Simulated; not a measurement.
# Te2I2Bi2, PBE: a self-consistent calculation at fixed positions

Program: an electronic-structure code (development build), plane waves with its own PAW datasets. The cell is strained, with displaced atoms. It was generated, and needn't be a real material.

## Input

Lengths are in Å, energies in eV and positions fractional. Keys for the starting density, mixing and convergence are left out.

```yaml
crystal:
  lattice:
    - [6.588653, 3.739398, -0.048492]
    - [-2.205859, 3.756097, 0.007606]
    - [4.353144, -0.020006, 6.833263]
  atoms:
    - { symbol: Te, position: [0.098671, 0.280973, 0.412853] }
    - { symbol: Te, position: [0.643832, 0.757863, 0.410361] }
    - { symbol: I, position: [0.31029, 0.38652, 0.740078] }
    - { symbol: I, position: [0.820176, 0.904388, 0.73671] }
    - { symbol: Bi, position: [0.022565, 0.932589, 0.99133] }
    - { symbol: Bi, position: [0.484156, 0.527218, 0.03566] }
kpoints:
  mp_grid: { grid: [3, 4, 3], shift: [0.5, 0.0, 0.5] }
magnetization:
  spin_polarized: false
scf:
  occupations: { method: fermi_dirac }
  lower_state_search: "off"
hamiltonian:
  pseudopotentials: { kind: paw }
  xc: pbe
basis:
  ecutwfc: 420
```

## Result

- Free energy: -53776.9668 eV per cell, -8962.8278 eV per atom (its zero depends on the PAW datasets)
- Energy extrapolated to zero smearing: -53776.9141 eV per cell
- Valence electrons: 96
- k-points at the start of the run: 19
- Spin: not polarised

Electrons near each atom are the smooth valence density's integral over a sphere (radii in Å: Te 1.40, I 1.40, Bi 1.40). The spheres may overlap, only waves up to 11 Å⁻¹ are summed, and the values aren't ionic charges.

| Atom | Electrons |
|---|---|
| Te 1 | 13.92 |
| Te 2 | 13.93 |
| I 3 | 15.04 |
| I 4 | 15.01 |
| Bi 5 | 12.67 |
| Bi 6 | 12.59 |

Long-wave Fourier components of the smooth valence density, as its integral over the cell times exp(-iG·r), in electrons:

| h k l | d, Å | Re | Im |
|---|---|---|---|
| 0 0 1 | 6.861 | -0.98 | 12.8 |
| 1 0 0 | 6.667 | 3.52 | -0.54 |
| 1 0 1 | 6.596 | -0.51 | -2.62 |
| 0 1 0 | 4.155 | -1.59 | 5.04 |
| 0 1 -1 | 4.147 | -0.88 | 1.28 |
| 1 0 -1 | 3.938 | -3.43 | -6.86 |
| 1 0 2 | 3.893 | -0.69 | 5.74 |
| 1 -1 1 | 3.800 | 3.21 | -5.97 |
| 2 0 1 | 3.787 | -9.26 | -2.28 |
| 1 1 0 | 3.752 | -4.12 | 10.9 |
| 0 0 2 | 3.430 | 3.96 | 12.8 |
| 1 -1 0 | 3.337 | 46.8 | 24.3 |
| 2 0 0 | 3.334 | 2.77 | -4.32 |
| 1 -1 2 | 3.311 | -10.1 | -0.81 |

This state isn't known to be the ground state.
